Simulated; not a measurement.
# P4Co8, PBE: a self-consistent calculation at fixed positions

Program: an electronic-structure code (development build), plane waves with its own PAW datasets. The cell is disordered. It was generated, and needn't be a real material.

## Input

Lengths are in Å, energies in eV and positions fractional. Keys for the starting density, mixing and convergence are left out.

```yaml
crystal:
  lattice:
    - [4.732688, 0.261235, 0.799224]
    - [-0.932983, 5.180003, -0.227789]
    - [-1.18652, -0.038665, 5.309994]
  atoms:
    - { symbol: P, position: [0.641272, 0.237098, 0.859023] }
    - { symbol: P, position: [0.99446, 0.968412, 0.154313] }
    - { symbol: P, position: [0.899126, 0.987065, 0.566767] }
    - { symbol: P, position: [0.112373, 0.720741, 0.853176] }
    - { symbol: Co, position: [0.121697, 0.302297, 0.91662] }
    - { symbol: Co, position: [0.346214, 0.912377, 0.548016] }
    - { symbol: Co, position: [0.653786, 0.696168, 0.309177] }
    - { symbol: Co, position: [0.614136, 0.141585, 0.255669] }
    - { symbol: Co, position: [0.884984, 0.410508, 0.550723] }
    - { symbol: Co, position: [0.381505, 0.364357, 0.542594] }
    - { symbol: Co, position: [0.163137, 0.602756, 0.244264] }
    - { symbol: Co, position: [0.628992, 0.812452, 0.892273] }
kpoints:
  mp_grid: { grid: [4, 4, 4], shift: [0.0, 0.0, 0.5] }
magnetization:
  spin_polarized: false
scf:
  occupations: { method: fermi_dirac }
  lower_state_search: "off"
hamiltonian:
  pseudopotentials: { kind: paw }
  xc: pbe
basis:
  ecutwfc: 420
```

## Result

- Free energy: -44030.1603 eV per cell, -3669.1800 eV per atom (its zero depends on the PAW datasets)
- Energy extrapolated to zero smearing: -44029.8754 eV per cell
- Valence electrons: 156
- k-points at the start of the run: 32
- Spin: not polarised

Electrons near each atom are the smooth valence density's integral over a sphere (radii in Å: P 1.39, Co 1.39). The spheres may overlap, only waves up to 11 Å⁻¹ are summed, and the values aren't ionic charges.

| Atom | Electrons |
|---|---|
| P 1 | 5.16 |
| P 2 | 5.47 |
| P 3 | 5.34 |
| P 4 | 5.27 |
| Co 5 | 17.25 |
| Co 6 | 17.33 |
| Co 7 | 17.29 |
| Co 8 | 17.28 |
| Co 9 | 17.44 |
| Co 10 | 17.14 |
| Co 11 | 17.25 |
| Co 12 | 17.23 |

Long-wave Fourier components of the smooth valence density, as its integral over the cell times exp(-iG·r), in electrons:

| h k l | d, Å | Re | Im |
|---|---|---|---|
| 0 0 1 | 5.433 | -21.1 | -10.1 |
| 0 1 0 | 5.224 | -10.1 | 0.66 |
| 1 0 0 | 4.760 | -13.4 | -0.22 |
| 0 1 -1 | 3.799 | -2.72 | 0.85 |
| 1 -1 0 | 3.769 | -13.8 | 20.3 |
| 0 1 1 | 3.733 | 20.4 | 8.63 |
| 1 0 -1 | 3.681 | 3.26 | -2.07 |
| 1 0 1 | 3.487 | 20.2 | 11.5 |
| 1 1 0 | 3.312 | -28.6 | -2.68 |
| 1 -1 -1 | 3.142 | 16.7 | 12.5 |
| 1 -1 1 | 3.053 | 9.07 | 35.6 |
| 1 1 -1 | 2.892 | -33.7 | 15.5 |
| 1 1 1 | 2.768 | 12.2 | -1.17 |
| 0 0 2 | 2.716 | 5.43 | 10.4 |

This state isn't known to be the ground state.
